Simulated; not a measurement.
# ThC2, r2SCAN: a self-consistent calculation at fixed positions

Program: an electronic-structure code (development build), plane waves with its own PAW datasets. The cell is a crystal's, with a point defect. It was generated, and needn't be a real material.

## Input

Lengths are in Å, energies in eV and positions fractional. Keys for the starting density, mixing and convergence are left out.

```yaml
crystal:
  lattice:
    - [-2.714368, 5.401632, 2.724265]
    - [2.632233, -0.028744, 2.699619]
    - [2.554488, 2.596376, 0.049001]
  atoms:
    - { symbol: Th, position: [0.018195, 0.172556, 0.94538] }
    - { symbol: C, position: [0.248826, 0.749678, 0.479215] }
    - { symbol: C, position: [0.735057, 0.256662, 0.543695] }
kpoints:
  mp_grid: { grid: [3, 6, 6], shift: [0.5, 0.0, 0.5] }
magnetization:
  spin_polarized: false
scf:
  occupations: { method: cold, width: 0.0391 }
  lower_state_search: "off"
hamiltonian:
  pseudopotentials: { kind: paw }
  xc: r2scan
basis:
  ecutwfc: 500
```

## Result

- Free energy: -13739.9726 eV per cell, -4579.9909 eV per atom (its zero depends on the PAW datasets)
- Energy extrapolated to zero smearing: -13739.9720 eV per cell
- Valence electrons: 20
- k-points at the start of the run: 54
- Spin: not polarised

Electrons near each atom are the smooth valence density's integral over a sphere (radii in Å: Th 1.40, C 1.06). The spheres may overlap, only waves up to 11 Å⁻¹ are summed, and the values aren't ionic charges.

| Atom | Electrons |
|---|---|
| Th 1 | 8.68 |
| C 2 | 3.44 |
| C 3 | 3.18 |

Long-wave Fourier components of the smooth valence density, as the integral over the cell of the density times exp(-iG·r), in electrons:

| h k l | d, Å | Re | Im |
|---|---|---|---|
| 1 0 0 | 6.229 | 8.41 | -1.08 |
| 0 1 0 | 3.228 | 1.79 | -3.78 |
| 0 1 1 | 3.142 | 4.06 | -3.01 |
| 1 0 1 | 3.135 | 3.23 | 1.07 |
| 2 0 0 | 3.115 | -0.61 | -1.47 |
| 1 -1 0 | 3.096 | -2.47 | 3.11 |
| 1 1 1 | 3.050 | -1.95 | -2.87 |
| 0 0 1 | 2.976 | -0.89 | 1.61 |
| 1 1 0 | 2.680 | 5.13 | -2.53 |
| 2 0 1 | 2.653 | 6.68 | 0.43 |
| 1 -1 -1 | 2.612 | 5.95 | 2.09 |
| 2 -1 0 | 2.468 | 1.75 | 1.90 |
| 2 1 1 | 2.459 | 0.63 | -1.86 |
| 1 0 -1 | 2.386 | 2.43 | -0.78 |

This state isn't known to be the ground state.
